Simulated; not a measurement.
# Co4Pr4Al2, PBE: a self-consistent calculation at fixed positions

Program: an electronic-structure code (development build), plane waves with its own PAW datasets. The cell is a crystal's, with a point defect. It was generated, and needn't be a real material.

## Input

Lengths are in Å, energies in eV and positions fractional. Keys for the starting density, mixing and convergence are left out.

```yaml
crystal:
  lattice:
    - [4.898839, 2.813624, -0.023977]
    - [4.913022, -2.837886, 0.021215]
    - [1.90663, 0.055969, -7.752653]
  atoms:
    - { symbol: Co, position: [0.273801, 0.024177, 0.991541] }
    - { symbol: Co, position: [0.979124, 0.737877, 0.522267] }
    - { symbol: Co, position: [0.726306, 0.001179, 0.995028] }
    - { symbol: Co, position: [0.033933, 0.269682, 0.505219] }
    - { symbol: Pr, position: [0.494415, 0.22609, 0.646102] }
    - { symbol: Al, position: [0.785654, 0.498587, 0.841974] }
    - { symbol: Pr, position: [0.510588, 0.793741, 0.353421] }
    - { symbol: Pr, position: [0.229135, 0.482172, 0.135946] }
    - { symbol: Al, position: [0.14812, 0.890354, 0.754796] }
    - { symbol: Pr, position: [0.893322, 0.106077, 0.243088] }
kpoints:
  mp_grid: { grid: [4, 4, 3], shift: [0.5, 0.0, 0.5] }
magnetization:
  spin_polarized: false
scf:
  occupations: { method: fermi_dirac }
  lower_state_search: "off"
hamiltonian:
  pseudopotentials: { kind: paw }
  xc: pbe
basis:
  ecutwfc: 420
```

## Result

- Free energy: -49316.9943 eV per cell, -4931.6994 eV per atom (its zero depends on the PAW datasets)
- Energy extrapolated to zero smearing: -49316.2113 eV per cell
- Valence electrons: 126
- k-points at the start of the run: 24
- Spin: not polarised

Electrons near each atom are the smooth valence density's integral over a sphere (radii in Å: Co 1.39, Pr 1.40, Al 1.40). The spheres may overlap, only waves up to 11 Å⁻¹ are summed, and the values aren't ionic charges.

| Atom | Electrons |
|---|---|
| Co 1 | 16.64 |
| Co 2 | 16.53 |
| Co 3 | 16.55 |
| Co 4 | 16.55 |
| Pr 5 | 10.44 |
| Al 6 | 1.70 |
| Pr 7 | 10.51 |
| Pr 8 | 10.47 |
| Al 9 | 2.07 |
| Pr 10 | 10.78 |

Long-wave Fourier components of the smooth valence density, as the integral over the cell of the density times exp(-iG·r), in electrons:

| h k l | d, Å | Re | Im |
|---|---|---|---|
| 0 0 1 | 7.751 | -4.26 | -11.2 |
| 0 1 0 | 4.879 | 28.7 | -8.24 |
| 1 0 0 | 4.842 | 16.8 | -4.05 |
| 1 1 0 | 4.763 | -11.2 | 8.24 |
| 1 1 1 | 4.576 | -3.53 | -1.13 |
| 1 0 1 | 4.381 | -21.9 | -7.55 |
| 0 1 1 | 4.348 | 28.7 | -3.22 |
| 0 1 -1 | 3.940 | 19.3 | -2.64 |
| 1 0 -1 | 3.878 | -21.4 | 0.49 |
| 0 0 2 | 3.876 | 41.6 | -9.53 |
| 1 1 -1 | 3.684 | 8.54 | 9.04 |
| 1 1 2 | 3.435 | 3.59 | 0.53 |
| 1 0 2 | 3.247 | 13.2 | -9.60 |
| 0 1 2 | 3.209 | 8.81 | 9.16 |

This state isn't known to be the ground state. Spin polarisation was switched off, and a magnetic state may lie much lower.
